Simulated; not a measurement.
# Lu6Sb2Fe, a composed functional: a self-consistent calculation at fixed positions

Program: an electronic-structure code (development build), plane waves with its own PAW datasets. The cell is strained, with displaced atoms. It was generated, and needn't be a real material.

## Input

Lengths are in Å, energies in eV and positions fractional. Keys for the starting density, mixing and convergence are left out.

```yaml
crystal:
  lattice:
    - [7.961364, 0.089271, -0.029255]
    - [-3.903371, 6.93404, -0.04753]
    - [-0.015069, -0.036971, 4.120271]
  atoms:
    - { symbol: Lu, position: [0.556631, 0.957527, 0.478962] }
    - { symbol: Lu, position: [0.447408, 0.410372, 0.526612] }
    - { symbol: Lu, position: [0.00186, 0.566531, 0.627729] }
    - { symbol: Sb, position: [0.375634, 0.658709, 0.952861] }
    - { symbol: Sb, position: [0.694675, 0.321872, 0.980626] }
    - { symbol: Lu, position: [0.261966, 0.02671, 0.042154] }
    - { symbol: Lu, position: [0.761969, 0.812438, 0.999473] }
    - { symbol: Lu, position: [0.035856, 0.212119, 0.023982] }
    - { symbol: Fe, position: [0.011768, 0.035968, 0.531228] }
kpoints:
  mp_grid: { grid: [3, 3, 5], shift: [0.5, 0.5, 0.5] }
magnetization:
  spin_polarized: false
scf:
  occupations: { method: fermi_dirac }
  lower_state_search: "off"
hamiltonian:
  pseudopotentials: { kind: paw }
  xc: { exchange: rpbe, correlation: pbe }
basis:
  ecutwfc: 420
```

## Result

- Free energy: -105941.0718 eV per cell, -11771.2302 eV per atom (its zero depends on the PAW datasets)
- Energy extrapolated to zero smearing: -105940.9320 eV per cell
- Valence electrons: 196
- k-points at the start of the run: 23
- Spin: not polarised

Electrons near each atom are the smooth valence density's integral over a sphere (radii in Å: Lu 1.40, Sb 1.40, Fe 1.40). The spheres may overlap, only waves up to 11 Å⁻¹ are summed, and the values aren't ionic charges.

| Atom | Electrons |
|---|---|
| Lu 1 | 22.90 |
| Lu 2 | 22.83 |
| Lu 3 | 22.79 |
| Sb 4 | 13.41 |
| Sb 5 | 13.30 |
| Lu 6 | 22.94 |
| Lu 7 | 23.05 |
| Lu 8 | 23.24 |
| Fe 9 | 15.81 |

Long-wave Fourier components of the smooth valence density, as its integral over the cell times exp(-iG·r), in electrons:

| h k l | d, Å | Re | Im |
|---|---|---|---|
| 1 0 0 | 6.981 | 3.05 | -2.79 |
| 0 1 0 | 6.976 | 20.2 | -6.05 |
| 1 -1 0 | 6.849 | 19.6 | 9.67 |
| 0 0 1 | 4.120 | 14.2 | 14.2 |
| 1 1 0 | 4.055 | -13.3 | -12.2 |
| 2 -1 0 | 3.980 | -6.57 | -1.26 |
| 1 -2 0 | 3.978 | 22.8 | 20.2 |
| 0 1 -1 | 3.575 | 24.9 | 20.4 |
| 1 0 -1 | 3.572 | 20.0 | -10.7 |
| 1 -1 1 | 3.534 | 18.4 | -4.59 |
| 1 -1 -1 | 3.526 | 12.9 | 11.4 |
| 1 0 1 | 3.525 | 15.0 | 10.1 |
| 0 1 1 | 3.520 | 9.67 | -24.7 |
| 2 0 0 | 3.490 | 31.9 | -1.92 |

This state isn't known to be the ground state.
